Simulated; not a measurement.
# TiHC2, PBE: a self-consistent calculation at fixed positions

Program: an electronic-structure code (development build), plane waves with its own PAW datasets. The cell is a crystal's, with a point defect. It was generated, and needn't be a real material.

## Input

Lengths are in Å, energies in eV and positions fractional. Keys for the starting density, mixing and convergence are left out.

```yaml
crystal:
  lattice:
    - [-1.945591, 0.000607, 1.947119]
    - [1.944782, 6.0e-05, 1.946311]
    - [-0.000547, 3.890118, 0.000667]
  atoms:
    - { symbol: Ti, position: [0.010042, 0.993495, 0.000801] }
    - { symbol: H, position: [0.512135, 0.499607, 0.503855] }
    - { symbol: C, position: [0.017801, 0.014051, 0.507833] }
    - { symbol: C, position: [0.499831, 0.496316, 0.996441] }
kpoints:
  mp_grid: { grid: [6, 6, 5], shift: [0.0, 0.0, 0.0] }
magnetization:
  spin_polarized: false
scf:
  occupations: { method: fermi_dirac }
  lower_state_search: "off"
hamiltonian:
  pseudopotentials: { kind: paw }
  xc: pbe
basis:
  ecutwfc: 420
```

## Result

- Free energy: -3010.4592 eV per cell, -752.6148 eV per atom (its zero depends on the PAW datasets)
- Energy extrapolated to zero smearing: -3010.4373 eV per cell
- Valence electrons: 21
- k-points at the start of the run: 92
- Spin: not polarised

Electrons near each atom are the smooth valence density's integral over a sphere (radii in Å: Ti 1.40, H 0.66, C 1.06). The spheres may overlap, only waves up to 11 Å⁻¹ are summed, and the values aren't ionic charges.

| Atom | Electrons |
|---|---|
| Ti 1 | 12.84 |
| H 2 | 0.47 |
| C 3 | 3.57 |
| C 4 | 4.05 |

Long-wave Fourier components of the smooth valence density, as its integral over the cell times exp(-iG·r), in electrons:

| h k l | d, Å | Re | Im |
|---|---|---|---|
| 0 0 1 | 3.890 | 8.24 | 0.18 |
| 1 0 0 | 2.753 | 6.26 | -0.64 |
| 0 1 0 | 2.751 | 6.27 | 0.04 |
| 1 0 1 | 2.247 | 2.91 | -0.22 |
| 1 0 -1 | 2.247 | 2.90 | -0.23 |
| 0 1 1 | 2.246 | 2.91 | 0.33 |
| 0 1 -1 | 2.246 | 2.90 | 0.31 |
| 1 1 0 | 1.947 | 7.14 | -0.31 |
| 1 -1 0 | 1.945 | 7.12 | -0.55 |
| 0 0 2 | 1.945 | 7.30 | -0.11 |
| 1 1 1 | 1.741 | 3.71 | 0.15 |
| 1 1 -1 | 1.741 | 3.69 | 0.06 |
| 1 -1 1 | 1.740 | 3.66 | -0.33 |
| 1 -1 -1 | 1.740 | 3.66 | -0.42 |

This state isn't known to be the ground state.
